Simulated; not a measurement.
# Cu2Al4O8, PBE: a self-consistent calculation at fixed positions

Program: an electronic-structure code (development build), plane waves with its own PAW datasets. The cell is strained, with displaced atoms. It was generated, and needn't be a real material.

## Input

Lengths are in Å, energies in eV and positions fractional. Keys for the starting density, mixing and convergence are left out.

```yaml
crystal:
  lattice:
    - [0.001728, 3.999967, 4.002579]
    - [3.973656, 0.059941, 3.944366]
    - [4.049812, 4.01791, -0.016215]
  atoms:
    - { symbol: Cu, position: [0.001946, 0.003749, 0.999153] }
    - { symbol: Cu, position: [0.263008, 0.243156, 0.253195] }
    - { symbol: Al, position: [0.614573, 0.626113, 0.626592] }
    - { symbol: Al, position: [0.128138, 0.616687, 0.629327] }
    - { symbol: Al, position: [0.620062, 0.617124, 0.144839] }
    - { symbol: Al, position: [0.614277, 0.141216, 0.621646] }
    - { symbol: O, position: [0.374492, 0.357173, 0.389803] }
    - { symbol: O, position: [0.360424, 0.881696, 0.877206] }
    - { symbol: O, position: [0.363007, 0.384342, 0.878998] }
    - { symbol: O, position: [0.885131, 0.361191, 0.870336] }
    - { symbol: O, position: [0.870045, 0.373719, 0.375278] }
    - { symbol: O, position: [0.873166, 0.891464, 0.870091] }
    - { symbol: O, position: [0.379405, 0.858553, 0.377964] }
    - { symbol: O, position: [0.858693, 0.892424, 0.374569] }
kpoints:
  mp_grid: { grid: [4, 4, 4], shift: [0.5, 0.0, 0.5] }
magnetization:
  spin_polarized: false
scf:
  occupations: { method: fermi_dirac }
  lower_state_search: "off"
hamiltonian:
  pseudopotentials: { kind: paw }
  xc: pbe
basis:
  ecutwfc: 420
```

## Result

- Free energy: -19943.9476 eV per cell, -1424.5677 eV per atom (its zero depends on the PAW datasets)
- Energy extrapolated to zero smearing: -19943.8012 eV per cell
- Valence electrons: 98
- k-points at the start of the run: 32
- Spin: not polarised

Electrons near each atom are the smooth valence density's integral over a sphere (radii in Å: Cu 1.40, Al 1.40, O 0.95). The spheres may overlap, only waves up to 11 Å⁻¹ are summed, and the values aren't ionic charges.

| Atom | Electrons |
|---|---|
| Cu 1 | 21.59 |
| Cu 2 | 20.81 |
| Al 3 | 3.16 |
| Al 4 | 3.16 |
| Al 5 | 3.10 |
| Al 6 | 3.37 |
| O 7 | 5.93 |
| O 8 | 5.88 |
| O 9 | 5.88 |
| O 10 | 5.92 |
| O 11 | 5.85 |
| O 12 | 5.83 |
| O 13 | 5.91 |
| O 14 | 5.82 |

Long-wave Fourier components of the smooth valence density, as the integral over the cell of the density times exp(-iG·r), in electrons:

| h k l | d, Å | Re | Im |
|---|---|---|---|
| 0 0 1 | 4.649 | 13.7 | -14.2 |
| 1 1 1 | 4.625 | 15.8 | 14.6 |
| 1 0 0 | 4.622 | 13.4 | -15.2 |
| 0 1 0 | 4.533 | 16.3 | -16.4 |
| 0 1 1 | 4.010 | 0.73 | -0.57 |
| 1 1 0 | 3.981 | 0.92 | 0.06 |
| 1 0 1 | 3.978 | 2.38 | 1.49 |
| 1 1 2 | 2.852 | 28.2 | -0.04 |
| 1 0 -1 | 2.852 | 28.2 | -2.75 |
| 2 1 1 | 2.829 | 28.0 | -2.56 |
| 1 2 1 | 2.799 | 28.1 | -2.71 |
| 0 1 -1 | 2.799 | 27.9 | 0.58 |
| 1 -1 0 | 2.797 | 27.8 | 0.45 |
| 0 1 2 | 2.438 | 13.4 | 13.3 |

This state isn't known to be the ground state.
